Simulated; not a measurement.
# SnS4Cu2Hg, r2SCAN with spin-orbit coupling: a self-consistent calculation at fixed positions

Program: an electronic-structure code (development build), plane waves with its own PAW datasets. The cell is a known structure type with other elements put in, at an estimated volume. It was generated, and needn't be a real material.

## Input

Lengths are in Å, energies in eV and positions fractional. Keys for the starting density, mixing and convergence are left out.

```yaml
crystal:
  lattice:
    - [0.0, 5.583256, 0.0]
    - [5.583256, 0.0, 0.0]
    - [2.791628, 2.791628, -5.468455]
  atoms:
    - { symbol: Sn, position: [0.5, 0.5, 0.0] }
    - { symbol: S, position: [0.3973, 0.3973, 0.7236] }
    - { symbol: S, position: [0.6027, 0.1209, 0.2764] }
    - { symbol: S, position: [0.8791, 0.8791, 0.7236] }
    - { symbol: S, position: [0.1209, 0.6027, 0.2764] }
    - { symbol: Cu, position: [0.75, 0.25, 0.5], spin: 1, spin_axis: [0.4139, 0.4139, -0.81078] }
    - { symbol: Cu, position: [0.25, 0.75, 0.5], spin: 1, spin_axis: [0.4139, 0.4139, -0.81078] }
    - { symbol: Hg, position: [0.0, 0.0, 0.0] }
kpoints:
  mp_grid: { grid: [4, 4, 4], shift: [0.0, 0.0, 0.0] }
magnetization:
  noncollinear: true
  spin_orbit: true
scf:
  occupations: { method: gaussian, width: 0.1191 }
hamiltonian:
  pseudopotentials: { kind: paw_fr }
  xc: r2scan
basis:
  ecutwfc: 500
```

## Result

- Free energy: -36715.6023 eV per cell, -4589.4503 eV per atom (its zero depends on the PAW datasets)
- Energy extrapolated to zero smearing: -36715.6007 eV per cell
- Valence electrons: 96
- k-points at the start of the run: 36
- Spin: spinor wavefunctions, with every site's spin moment under 0.01 μB

Electrons near each atom are the smooth valence density's integral over a sphere (radii in Å: Sn 1.40, S 1.32, Cu 1.40, Hg 1.40). The spheres may overlap, only waves up to 11 Å⁻¹ are summed, and the values aren't ionic charges.

| Atom | Electrons |
|---|---|
| Sn 1 | 12.29 |
| S 2 | 5.43 |
| S 3 | 5.43 |
| S 4 | 5.43 |
| S 5 | 5.43 |
| Cu 6 | 18.69 |
| Cu 7 | 18.69 |
| Hg 8 | 18.59 |

Long-wave Fourier components of the smooth valence density, as its integral over the cell times exp(-iG·r), in electrons:

| h k l | d, Å | Re | Im |
|---|---|---|---|
| 0 0 1 | 5.468 | -9.35 | 0.00 |
| 0 1 0 | 4.973 | 4.90 | 0.00 |
| 0 1 1 | 4.973 | 4.90 | 0.00 |
| 1 0 0 | 4.973 | 4.90 | 0.00 |
| 1 0 1 | 4.973 | 4.90 | 0.00 |
| 1 1 1 | 3.948 | -7.52 | 0.00 |
| 1 -1 0 | 3.948 | -7.52 | 0.00 |
| 1 1 0 | 3.201 | 51.6 | 11.5 |
| 1 1 2 | 3.201 | 51.6 | -11.5 |
| 1 -1 1 | 3.201 | 51.6 | 11.5 |
| 1 -1 -1 | 3.201 | 51.6 | -11.5 |
| 0 1 2 | 3.053 | 5.06 | 0.00 |
| 0 1 -1 | 3.053 | 5.06 | 0.00 |
| 1 0 2 | 3.053 | 5.06 | 0.00 |

This state isn't known to be the ground state.
